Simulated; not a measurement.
# MgN2Cl2, r2SCAN: a self-consistent calculation at fixed positions

Program: an electronic-structure code (development build), plane waves with its own PAW datasets. The cell is a known structure type with other elements put in, at an estimated volume. It was generated, and needn't be a real material.

## Input

Lengths are in Å, energies in eV and positions fractional. Keys for the starting density, mixing and convergence are left out.

```yaml
crystal:
  lattice:
    - [1.774808, 3.074052, 0.0]
    - [-1.774808, 3.074052, 0.0]
    - [0.0, 0.0, 6.111205]
  atoms:
    - { symbol: Mg, position: [0.0, 0.0, 0.0] }
    - { symbol: "N", position: [0.33333, 0.33334, 0.2759] }
    - { symbol: "N", position: [0.66667, 0.66666, 0.7241] }
    - { symbol: Cl, position: [0.33333, 0.33334, 0.622] }
    - { symbol: Cl, position: [0.66667, 0.66666, 0.378] }
kpoints:
  mp_grid: { grid: [6, 6, 3], shift: [0.0, 0.0, 0.5] }
magnetization:
  spin_polarized: false
scf:
  occupations: { method: fermi_dirac }
  lower_state_search: "off"
hamiltonian:
  pseudopotentials: { kind: paw }
  xc: r2scan
basis:
  ecutwfc: 500
```

## Result

- Free energy: -4851.4530 eV per cell, -970.2906 eV per atom (its zero depends on the PAW datasets)
- Energy extrapolated to zero smearing: -4851.3665 eV per cell
- Valence electrons: 34
- k-points at the start of the run: 17
- Spin: not polarised

Electrons near each atom are the smooth valence density's integral over a sphere (radii in Å: Mg 1.40, N 1.02, Cl 1.28). The spheres may overlap, only waves up to 11 Å⁻¹ are summed, and the values aren't ionic charges.

| Atom | Electrons |
|---|---|
| Mg 1 | 8.61 |
| N 2 | 4.54 |
| N 3 | 4.54 |
| Cl 4 | 6.36 |
| Cl 5 | 6.36 |

Long-wave Fourier components of the smooth valence density, as its integral over the cell times exp(-iG·r), in electrons:

| h k l | d, Å | Re | Im |
|---|---|---|---|
| 0 0 1 | 6.111 | -1.05 | 0.00 |
| 1 0 0 | 3.074 | 0.15 | 0.00 |
| 0 1 0 | 3.074 | 0.15 | 0.00 |
| 1 1 0 | 3.074 | 0.15 | 0.00 |
| 0 0 2 | 3.056 | 0.95 | 0.00 |
| 1 0 1 | 2.746 | 7.69 | 0.00 |
| 1 0 -1 | 2.746 | 10.9 | 0.00 |
| 0 1 1 | 2.746 | 7.69 | 0.00 |
| 0 1 -1 | 2.746 | 10.9 | 0.00 |
| 1 1 1 | 2.746 | 10.9 | 0.00 |
| 1 1 -1 | 2.746 | 7.69 | 0.00 |
| 1 0 2 | 2.167 | 6.21 | 0.00 |
| 1 0 -2 | 2.167 | 10.0 | 0.00 |
| 0 1 2 | 2.167 | 6.21 | 0.00 |

This state isn't known to be the ground state.
